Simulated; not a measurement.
# Ge4Pr2Ni4, PBE: a self-consistent calculation at fixed positions

Program: an electronic-structure code (development build), plane waves with its own PAW datasets. The cell is disordered. It was generated, and needn't be a real material.

## Input

Lengths are in Å, energies in eV and positions fractional. Keys for the starting density, mixing and convergence are left out.

```yaml
crystal:
  lattice:
    - [6.29305, 0.378834, 0.165733]
    - [1.034965, 4.790623, -0.366789]
    - [0.243787, -0.130682, 5.778474]
  atoms:
    - { symbol: Ge, position: [0.545398, 0.513512, 0.152556] }
    - { symbol: Ge, position: [0.528403, 0.378624, 0.529015] }
    - { symbol: Ge, position: [0.926437, 0.221508, 0.209723] }
    - { symbol: Ge, position: [0.292769, 0.117656, 0.398904] }
    - { symbol: Pr, position: [0.092615, 0.675222, 0.301029] }
    - { symbol: Pr, position: [0.928831, 0.2477, 0.731898] }
    - { symbol: Ni, position: [0.648782, 0.986569, 0.205524] }
    - { symbol: Ni, position: [0.684223, 0.853984, 0.601911] }
    - { symbol: Ni, position: [0.362399, 0.009053, 0.873794] }
    - { symbol: Ni, position: [0.203774, 0.633204, 0.764049] }
kpoints:
  mp_grid: { grid: [3, 4, 3], shift: [0.5, 0.5, 0.5] }
magnetization:
  spin_polarized: false
scf:
  occupations: { method: fermi_dirac }
  lower_state_search: "off"
hamiltonian:
  pseudopotentials: { kind: paw }
  xc: pbe
basis:
  ecutwfc: 420
```

## Result

- Free energy: -54405.7244 eV per cell, -5440.5724 eV per atom (its zero depends on the PAW datasets)
- Energy extrapolated to zero smearing: -54405.3598 eV per cell
- Valence electrons: 154
- k-points at the start of the run: 18
- Spin: not polarised

Electrons near each atom are the smooth valence density's integral over a sphere (radii in Å: Ge 1.40, Pr 1.40, Ni 1.38). The spheres may overlap, only waves up to 11 Å⁻¹ are summed, and the values aren't ionic charges.

| Atom | Electrons |
|---|---|
| Ge 1 | 13.14 |
| Ge 2 | 13.38 |
| Ge 3 | 13.40 |
| Ge 4 | 13.34 |
| Pr 5 | 10.72 |
| Pr 6 | 10.59 |
| Ni 7 | 17.88 |
| Ni 8 | 17.55 |
| Ni 9 | 17.39 |
| Ni 10 | 17.54 |

Long-wave Fourier components of the smooth valence density, as its integral over the cell times exp(-iG·r), in electrons:

| h k l | d, Å | Re | Im |
|---|---|---|---|
| 1 0 0 | 6.051 | -21.2 | -1.93 |
| 0 0 1 | 5.737 | -11.9 | -4.58 |
| 0 1 0 | 4.708 | 17.4 | -2.70 |
| 1 0 1 | 4.374 | 22.0 | -4.51 |
| 1 1 0 | 4.337 | -6.00 | 5.20 |
| 1 0 -1 | 3.981 | -17.0 | -8.46 |
| 0 1 -1 | 3.853 | 18.3 | 5.19 |
| 1 1 -1 | 3.517 | 6.99 | -9.23 |
| 0 1 1 | 3.458 | -12.7 | -3.19 |
| 1 1 1 | 3.405 | 7.52 | -16.5 |
| 1 -1 0 | 3.303 | -12.4 | 12.5 |
| 1 -1 1 | 3.036 | -14.6 | -9.04 |
| 2 0 0 | 3.026 | -6.38 | -13.8 |
| 2 1 0 | 2.938 | 8.12 | -8.84 |

This state isn't known to be the ground state.
